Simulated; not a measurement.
# In4K2Ca2, PBEsol: a self-consistent calculation at fixed positions

Program: an electronic-structure code (development build), plane waves with its own PAW datasets. The cell is a known structure type with other elements put in, at an estimated volume. It was generated, and needn't be a real material.

## Input

Lengths are in Å, energies in eV and positions fractional. Keys for the starting density, mixing and convergence are left out.

```yaml
crystal:
  lattice:
    - [4.799874, 0.0, 0.0]
    - [2.399937, -5.652355, 0.0]
    - [0.0, 0.0, -7.990394]
  atoms:
    - { symbol: In, position: [0.36418, 0.27164, 0.94871] }
    - { symbol: In, position: [0.63582, 0.72836, 0.44871] }
    - { symbol: In, position: [0.63582, 0.72836, 0.05129] }
    - { symbol: In, position: [0.36418, 0.27164, 0.55129] }
    - { symbol: K, position: [0.78843, 0.42314, 0.75] }
    - { symbol: K, position: [0.21157, 0.57686, 0.25] }
    - { symbol: Ca, position: [0.07451, 0.85098, 0.75] }
    - { symbol: Ca, position: [0.92549, 0.14902, 0.25] }
kpoints:
  mp_grid: { grid: [4, 3, 3], shift: [0.0, 0.5, 0.5] }
magnetization:
  spin_polarized: false
scf:
  occupations: { method: fermi_dirac, width: 0.0401 }
  lower_state_search: "off"
hamiltonian:
  pseudopotentials: { kind: paw }
  xc: pbesol
basis:
  ecutwfc: 420
```

## Result

- Free energy: -28719.5838 eV per cell, -3589.9480 eV per atom (its zero depends on the PAW datasets)
- Energy extrapolated to zero smearing: -28719.5695 eV per cell
- Valence electrons: 90
- k-points at the start of the run: 14
- Spin: not polarised

Electrons near each atom are the smooth valence density's integral over a sphere (radii in Å: In 1.40, K 1.40, Ca 1.40). The spheres may overlap, only waves up to 11 Å⁻¹ are summed, and the values aren't ionic charges.

| Atom | Electrons |
|---|---|
| In 1 | 11.49 |
| In 2 | 11.49 |
| In 3 | 11.49 |
| In 4 | 11.49 |
| K 5 | 8.10 |
| K 6 | 8.10 |
| Ca 7 | 8.38 |
| Ca 8 | 8.38 |

Long-wave Fourier components of the smooth valence density, as its integral over the cell times exp(-iG·r), in electrons:

| h k l | d, Å | Re | Im |
|---|---|---|---|
| 0 1 0 | 5.652 | -9.43 | 0.00 |
| 0 1 1 | 4.614 | 6.96 | 0.00 |
| 0 1 -1 | 4.614 | -6.96 | 0.00 |
| 1 0 0 | 4.418 | -10.0 | 0.00 |
| 1 1 0 | 4.418 | -10.0 | 0.00 |
| 0 0 2 | 3.995 | 4.04 | 0.00 |
| 1 0 1 | 3.866 | 3.00 | 0.00 |
| 1 0 -1 | 3.866 | -3.00 | 0.00 |
| 1 1 1 | 3.866 | -2.96 | 0.00 |
| 1 1 -1 | 3.866 | 2.96 | 0.00 |
| 0 1 2 | 3.263 | -1.05 | 0.00 |
| 0 1 -2 | 3.263 | -1.05 | 0.00 |
| 1 2 0 | 2.964 | 20.1 | 0.00 |
| 1 -1 0 | 2.964 | 20.1 | 0.00 |

This state isn't known to be the ground state.
